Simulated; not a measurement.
# O6NbLaBa2, a composed functional: a self-consistent calculation at fixed positions

Program: an electronic-structure code (development build), plane waves with its own PAW datasets. The cell matches entry 1528503 of the Crystallography Open Database, at 1.035 times its volume per atom.

## Input

Lengths are in Å, energies in eV and positions fractional. Keys for the starting density, mixing and convergence are left out.

```yaml
crystal:
  lattice:
    - [3.081429, 3.080974, 4.3518]
    - [3.081429, -3.080974, 4.3518]
    - [3.134295, 3.080974, -4.3518]
  atoms:
    - { symbol: O, position: [0.28, 0.582, 0.302] }
    - { symbol: O, position: [0.72, 0.418, 0.698] }
    - { symbol: Nb, position: [0.5, 0.5, 0.0] }
    - { symbol: La, position: [0.0, 0.5, 0.5] }
    - { symbol: Ba, position: [0.7516, 0.9953, 0.2437] }
    - { symbol: Ba, position: [0.2484, 0.0047, 0.7563] }
    - { symbol: O, position: [0.271, 0.963, 0.192] }
    - { symbol: O, position: [0.229, 0.537, 0.808] }
    - { symbol: O, position: [0.729, 0.037, 0.808] }
    - { symbol: O, position: [0.771, 0.463, 0.192] }
kpoints:
  mp_grid: { grid: [4, 4, 4], shift: [0.5, 0.5, 0.5] }
magnetization:
  spin_polarized: false
scf:
  occupations: { method: fermi_dirac, width: 0.015 }
  lower_state_search: "off"
hamiltonian:
  pseudopotentials: { kind: paw }
  xc:
    exchange: { pbe: { weight: 1.0, kappa: 1.296, mu: 0.1767 } }
    correlation: { pbe: { weight: 1.0, beta: 0.0453 } }
basis:
  ecutwfc: 420
```

## Result

- Free energy: -26017.1407 eV per cell, -2601.7141 eV per atom (its zero depends on the PAW datasets)
- Energy extrapolated to zero smearing: -26017.1407 eV per cell
- Valence electrons: 80
- k-points at the start of the run: 22
- Spin: not polarised

Electrons near each atom are the smooth valence density's integral over a sphere (radii in Å: O 0.95, Nb 1.40, La 1.40, Ba 1.40). The spheres may overlap, only waves up to 11 Å⁻¹ are summed, and the values aren't ionic charges.

| Atom | Electrons |
|---|---|
| O 1 | 5.69 |
| O 2 | 5.69 |
| Nb 3 | 11.84 |
| La 4 | 8.36 |
| Ba 5 | 7.35 |
| Ba 6 | 7.35 |
| O 7 | 5.68 |
| O 8 | 5.68 |
| O 9 | 5.68 |
| O 10 | 5.68 |

Long-wave Fourier components of the smooth valence density, as its integral over the cell times exp(-iG·r), in electrons:

| h k l | d, Å | Re | Im |
|---|---|---|---|
| 0 0 1 | 5.073 | 7.32 | 0.00 |
| 1 1 0 | 5.044 | 11.7 | 0.00 |
| 0 1 -1 | 5.029 | -4.35 | 0.00 |
| 1 0 0 | 5.029 | -4.35 | 0.00 |
| 0 1 0 | 4.376 | -13.5 | 0.00 |
| 1 0 1 | 4.376 | -13.5 | 0.00 |
| 1 1 -1 | 4.352 | 14.9 | 0.00 |
| 1 1 1 | 3.108 | 6.52 | 0.00 |
| 0 1 -2 | 3.092 | -9.15 | 0.00 |
| 1 0 -1 | 3.092 | -9.15 | 0.00 |
| 1 -1 1 | 3.081 | 8.97 | 0.00 |
| 1 2 -1 | 3.079 | -12.4 | 0.00 |
| 2 1 0 | 3.079 | -12.4 | 0.00 |
| 0 1 1 | 2.648 | 4.14 | 0.00 |

This state isn't known to be the ground state.
